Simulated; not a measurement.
# Ni8Tm2B2, PBE: a self-consistent calculation at fixed positions

Program: an electronic-structure code (development build), plane waves with its own PAW datasets. The cell is disordered. It was generated, and needn't be a real material.

## Input

Lengths are in Å, energies in eV and positions fractional. Keys for the starting density, mixing and convergence are left out.

```yaml
crystal:
  lattice:
    - [4.898075, 0.147959, 1.942474]
    - [-0.048363, 4.822019, -0.591297]
    - [-1.357824, 0.121104, 6.040487]
  atoms:
    - { symbol: Ni, position: [0.563622, 0.134406, 0.840272] }
    - { symbol: Ni, position: [0.612759, 0.753779, 0.593426] }
    - { symbol: Tm, position: [0.189873, 0.755696, 0.893171] }
    - { symbol: Ni, position: [0.194295, 0.282856, 0.070809] }
    - { symbol: Ni, position: [0.360486, 0.525349, 0.348989] }
    - { symbol: Ni, position: [0.845556, 0.246888, 0.519605] }
    - { symbol: Ni, position: [0.876323, 0.57942, 0.281578] }
    - { symbol: Ni, position: [0.661185, 0.604062, 0.931361] }
    - { symbol: Ni, position: [0.095226, 0.870149, 0.506837] }
    - { symbol: B, position: [0.987266, 0.99132, 0.234375] }
    - { symbol: B, position: [0.470111, 0.360388, 0.60722] }
    - { symbol: Tm, position: [0.53053, 0.018026, 0.253029] }
kpoints:
  mp_grid: { grid: [4, 4, 3], shift: [0.0, 0.5, 0.5] }
magnetization:
  spin_polarized: false
scf:
  occupations: { method: fermi_dirac }
  lower_state_search: "off"
hamiltonian:
  pseudopotentials: { kind: paw }
  xc: pbe
basis:
  ecutwfc: 420
```

## Result

- Free energy: -72849.7337 eV per cell, -6070.8111 eV per atom (its zero depends on the PAW datasets)
- Energy extrapolated to zero smearing: -72849.2246 eV per cell
- Valence electrons: 196
- k-points at the start of the run: 24
- Spin: not polarised

Electrons near each atom are the smooth valence density's integral over a sphere (radii in Å: Ni 1.38, Tm 1.40, B 1.15). The spheres may overlap, only waves up to 11 Å⁻¹ are summed, and the values aren't ionic charges.

| Atom | Electrons |
|---|---|
| Ni 1 | 18.00 |
| Ni 2 | 18.11 |
| Tm 3 | 21.21 |
| Ni 4 | 17.99 |
| Ni 5 | 18.04 |
| Ni 6 | 17.98 |
| Ni 7 | 17.98 |
| Ni 8 | 17.62 |
| Ni 9 | 17.99 |
| B 10 | 2.95 |
| B 11 | 2.82 |
| Tm 12 | 21.34 |

Long-wave Fourier components of the smooth valence density, as its integral over the cell times exp(-iG·r), in electrons:

| h k l | d, Å | Re | Im |
|---|---|---|---|
| 0 0 1 | 6.089 | -6.91 | -12.8 |
| 1 0 0 | 5.206 | -18.7 | 3.71 |
| 0 1 0 | 4.835 | -2.71 | 19.6 |
| 1 0 1 | 4.299 | -18.9 | -25.1 |
| 0 1 -1 | 3.973 | 4.24 | -17.8 |
| 1 0 -1 | 3.686 | -2.81 | -11.8 |
| 0 1 1 | 3.624 | -17.0 | 3.29 |
| 1 -1 0 | 3.563 | -14.1 | -6.36 |
| 1 1 0 | 3.523 | -4.55 | -0.32 |
| 1 -1 1 | 3.341 | 8.79 | -15.8 |
| 1 1 1 | 3.098 | -19.9 | 31.2 |
| 0 0 2 | 3.045 | 13.7 | 27.8 |
| 1 1 -1 | 3.003 | -29.5 | -22.0 |
| 1 -1 -1 | 2.864 | -3.76 | -10.3 |

This state isn't known to be the ground state.
